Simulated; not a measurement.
# Fe8Al8, PBE: a self-consistent calculation at fixed positions

Program: an electronic-structure code (development build), plane waves with its own PAW datasets. The cell is strained, with displaced atoms. It was generated, and needn't be a real material.

## Input

Lengths are in Å, energies in eV and positions fractional. Keys for the starting density, mixing and convergence are left out.

```yaml
crystal:
  lattice:
    - [5.773924, -0.010695, 0.093004]
    - [-0.010695, 5.832906, -0.023417]
    - [0.093004, -0.023417, 5.834223]
  atoms:
    - { symbol: Fe, position: [0.262714, 0.254218, 0.250139] }
    - { symbol: Fe, position: [0.254234, 0.249634, 0.736899] }
    - { symbol: Fe, position: [0.247776, 0.757389, 0.249559] }
    - { symbol: Fe, position: [0.255534, 0.748242, 0.757396] }
    - { symbol: Fe, position: [0.747334, 0.254645, 0.250573] }
    - { symbol: Fe, position: [0.743598, 0.256056, 0.738801] }
    - { symbol: Fe, position: [0.749529, 0.746445, 0.249313] }
    - { symbol: Fe, position: [0.748768, 0.755651, 0.748686] }
    - { symbol: Al, position: [0.999066, 0.995097, 0.998944] }
    - { symbol: Al, position: [0.999354, 0.991444, 0.490042] }
    - { symbol: Al, position: [0.013084, 0.49605, 0.001383] }
    - { symbol: Al, position: [0.99276, 0.492897, 0.492877] }
    - { symbol: Al, position: [0.503504, 0.000914, 0.001454] }
    - { symbol: Al, position: [0.499781, 0.013438, 0.501656] }
    - { symbol: Al, position: [0.487391, 0.49321, 0.003709] }
    - { symbol: Al, position: [0.506886, 0.502136, 0.50818] }
kpoints:
  mp_grid: { grid: [3, 3, 3], shift: [0.5, 0.0, 0.5] }
magnetization:
  spin_polarized: false
scf:
  occupations: { method: fermi_dirac }
  lower_state_search: "off"
hamiltonian:
  pseudopotentials: { kind: paw }
  xc: pbe
basis:
  ecutwfc: 420
```

## Result

- Free energy: -40148.5060 eV per cell, -2509.2816 eV per atom (its zero depends on the PAW datasets)
- Energy extrapolated to zero smearing: -40148.1338 eV per cell
- Valence electrons: 152
- k-points at the start of the run: 14
- Spin: not polarised

Electrons near each atom are the smooth valence density's integral over a sphere (radii in Å: Fe 1.40, Al 1.40). The spheres may overlap, only waves up to 11 Å⁻¹ are summed, and the values aren't ionic charges.

| Atom | Electrons |
|---|---|
| Fe 1 | 16.04 |
| Fe 2 | 16.01 |
| Fe 3 | 16.00 |
| Fe 4 | 15.97 |
| Fe 5 | 16.02 |
| Fe 6 | 16.00 |
| Fe 7 | 15.97 |
| Fe 8 | 15.95 |
| Al 9 | 2.57 |
| Al 10 | 2.61 |
| Al 11 | 2.59 |
| Al 12 | 2.62 |
| Al 13 | 2.63 |
| Al 14 | 2.68 |
| Al 15 | 2.66 |
| Al 16 | 2.69 |

Long-wave Fourier components of the smooth valence density, as its integral over the cell times exp(-iG·r), in electrons:

| h k l | d, Å | Re | Im |
|---|---|---|---|
| 0 1 0 | 5.833 | -0.64 | -0.23 |
| 0 0 1 | 5.832 | -1.63 | -0.27 |
| 1 0 0 | 5.772 | -2.85 | -0.04 |
| 1 0 1 | 4.170 | 0.06 | -1.44 |
| 0 1 -1 | 4.141 | 0.10 | 2.51 |
| 1 -1 0 | 4.110 | 0.06 | -2.69 |
| 0 1 1 | 4.108 | -0.04 | 2.97 |
| 1 1 0 | 4.096 | 0.08 | 1.23 |
| 1 0 -1 | 4.038 | 0.04 | -0.39 |
| 1 -1 1 | 3.405 | -2.77 | 0.44 |
| 1 1 1 | 3.379 | 0.84 | 0.14 |
| 1 1 -1 | 3.325 | 0.68 | 0.21 |
| 1 -1 -1 | 3.315 | 1.21 | 0.34 |
| 0 2 0 | 2.916 | -86.3 | 3.31 |

This state isn't known to be the ground state.
